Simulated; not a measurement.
# Ho2Cd4, a composed functional: a self-consistent calculation at fixed positions

Program: an electronic-structure code (development build), plane waves with its own PAW datasets. The cell is a known structure type with other elements put in, then strained and with its atoms displaced. It was generated, and needn't be a real material.

## Input

Lengths are in Å, energies in eV and positions fractional. Keys for the starting density, mixing and convergence are left out.

```yaml
crystal:
  lattice:
    - [-0.022242, 4.274753, 4.238179]
    - [4.196442, 0.031962, 4.183975]
    - [4.207257, 4.231365, 0.021146]
  atoms:
    - { symbol: Ho, position: [0.992538, 0.008466, 0.990712] }
    - { symbol: Ho, position: [0.256468, 0.246729, 0.231686] }
    - { symbol: Cd, position: [0.641208, 0.602142, 0.645102] }
    - { symbol: Cd, position: [0.126373, 0.654397, 0.608595] }
    - { symbol: Cd, position: [0.643395, 0.594024, 0.159398] }
    - { symbol: Cd, position: [0.617181, 0.14226, 0.649019] }
kpoints:
  mp_grid: { grid: [4, 4, 4], shift: [0.5, 0.5, 0.0] }
magnetization:
  spin_polarized: false
scf:
  occupations: { method: fermi_dirac }
  lower_state_search: "off"
hamiltonian:
  pseudopotentials: { kind: paw }
  xc:
    exchange: { pbe: { weight: 1.0, kappa: 1.286, mu: 0.2328 } }
    correlation: pbesol
basis:
  ecutwfc: 420
```

## Result

- Free energy: -55838.4876 eV per cell, -9306.4146 eV per atom (its zero depends on the PAW datasets)
- Energy extrapolated to zero smearing: -55837.7839 eV per cell
- Valence electrons: 122
- k-points at the start of the run: 32
- Spin: not polarised

Electrons near each atom are the smooth valence density's integral over a sphere (radii in Å: Ho 1.40, Cd 1.40). The spheres may overlap, only waves up to 11 Å⁻¹ are summed, and the values aren't ionic charges.

| Atom | Electrons |
|---|---|
| Ho 1 | 18.91 |
| Ho 2 | 18.91 |
| Cd 3 | 18.83 |
| Cd 4 | 18.81 |
| Cd 5 | 18.83 |
| Cd 6 | 18.84 |

Long-wave Fourier components of the smooth valence density, as its integral over the cell times exp(-iG·r), in electrons:

| h k l | d, Å | Re | Im |
|---|---|---|---|
| 1 0 0 | 4.915 | -5.39 | 9.34 |
| 1 1 1 | 4.881 | -12.3 | -1.31 |
| 0 0 1 | 4.848 | -5.23 | 7.35 |
| 0 1 0 | 4.832 | -9.03 | 2.20 |
| 1 0 1 | 4.237 | -1.63 | 0.06 |
| 0 1 1 | 4.213 | 3.60 | -2.63 |
| 1 1 0 | 4.200 | 6.00 | -0.04 |
| 2 1 1 | 3.010 | 26.8 | 0.41 |
| 1 -1 0 | 2.991 | 26.3 | -11.3 |
| 1 0 -1 | 2.986 | 26.7 | 0.92 |
| 1 1 2 | 2.983 | 26.9 | 7.23 |
| 1 2 1 | 2.963 | 27.0 | 2.08 |
| 0 1 -1 | 2.956 | 26.8 | -8.93 |
| 2 0 1 | 2.568 | 27.6 | 32.4 |

This state isn't known to be the ground state.
